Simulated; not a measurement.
# PGa, a composed functional: a self-consistent calculation at fixed positions

Program: an electronic-structure code (development build), plane waves with its own PAW datasets. The cell is a known structure type with other elements put in, then strained and with its atoms displaced. It was generated, and needn't be a real material.

## Input

Lengths are in Å, energies in eV and positions fractional. Keys for the starting density, mixing and convergence are left out.

```yaml
crystal:
  lattice:
    - [3.231733, 0.078435, 0.031964]
    - [0.078435, 3.317282, -0.020876]
    - [0.030379, -0.019841, 3.18985]
  atoms:
    - { symbol: P, position: [0.998332, 0.931763, 0.954783] }
    - { symbol: Ga, position: [0.551481, 0.436237, 0.5336] }
kpoints:
  mp_grid: { grid: [4, 4, 4], shift: [0, 0, 0] }
magnetization:
  spin_polarized: false
scf:
  occupations: { method: fermi_dirac, width: 0.0206 }
hamiltonian:
  pseudopotentials: { kind: paw }
  xc:
    exchange: hjs_pbesol
    correlation: pbesol
    exx: { coeff: 0.333, omega: 0.181 }
basis:
  ecutwfc: 420
```

## Result

The hybrid ran on the mesh above. Its free energy and density were then corrected to a 6×5×6 mesh, by adding the change that a PBEsol run showed between the two meshes.

- Free energy: -4504.7887 eV per cell, -2252.3944 eV per atom (its zero depends on the PAW datasets)
- Valence electrons: 18
- k-points at the start of the run: 36
- Spin: not polarised

Electrons near each atom are the smooth valence density's integral over a sphere (radii in Å: P 1.39, Ga 1.40). The spheres may overlap, only waves up to 11 Å⁻¹ are summed, and the values aren't ionic charges.

| Atom | Electrons |
|---|---|
| P 1 | 4.29 |
| Ga 2 | 11.87 |

Long-wave Fourier components of the smooth valence density, as its integral over the cell times exp(-iG·r), in electrons:

| h k l | d, Å | Re | Im |
|---|---|---|---|
| 0 1 0 | 3.314 | -6.87 | -2.84 |
| 1 0 0 | 3.228 | -6.88 | 3.03 |
| 0 0 1 | 3.189 | -7.24 | 2.53 |
| 1 1 0 | 2.370 | 8.55 | 0.95 |
| 0 1 -1 | 2.313 | 7.02 | 4.53 |
| 1 0 1 | 2.292 | 7.27 | -3.69 |
| 0 1 1 | 2.283 | 8.01 | 1.88 |
| 1 -1 0 | 2.259 | 6.25 | -5.27 |
| 1 0 -1 | 2.247 | 8.15 | -1.02 |
| 1 1 1 | 1.907 | -6.55 | 0.97 |
| 1 1 -1 | 1.898 | -6.28 | -1.88 |
| 1 -1 1 | 1.864 | -3.83 | 5.26 |
| 1 -1 -1 | 1.824 | -5.60 | 3.15 |
| 0 2 0 | 1.657 | 4.02 | 4.14 |

This state isn't known to be the ground state.
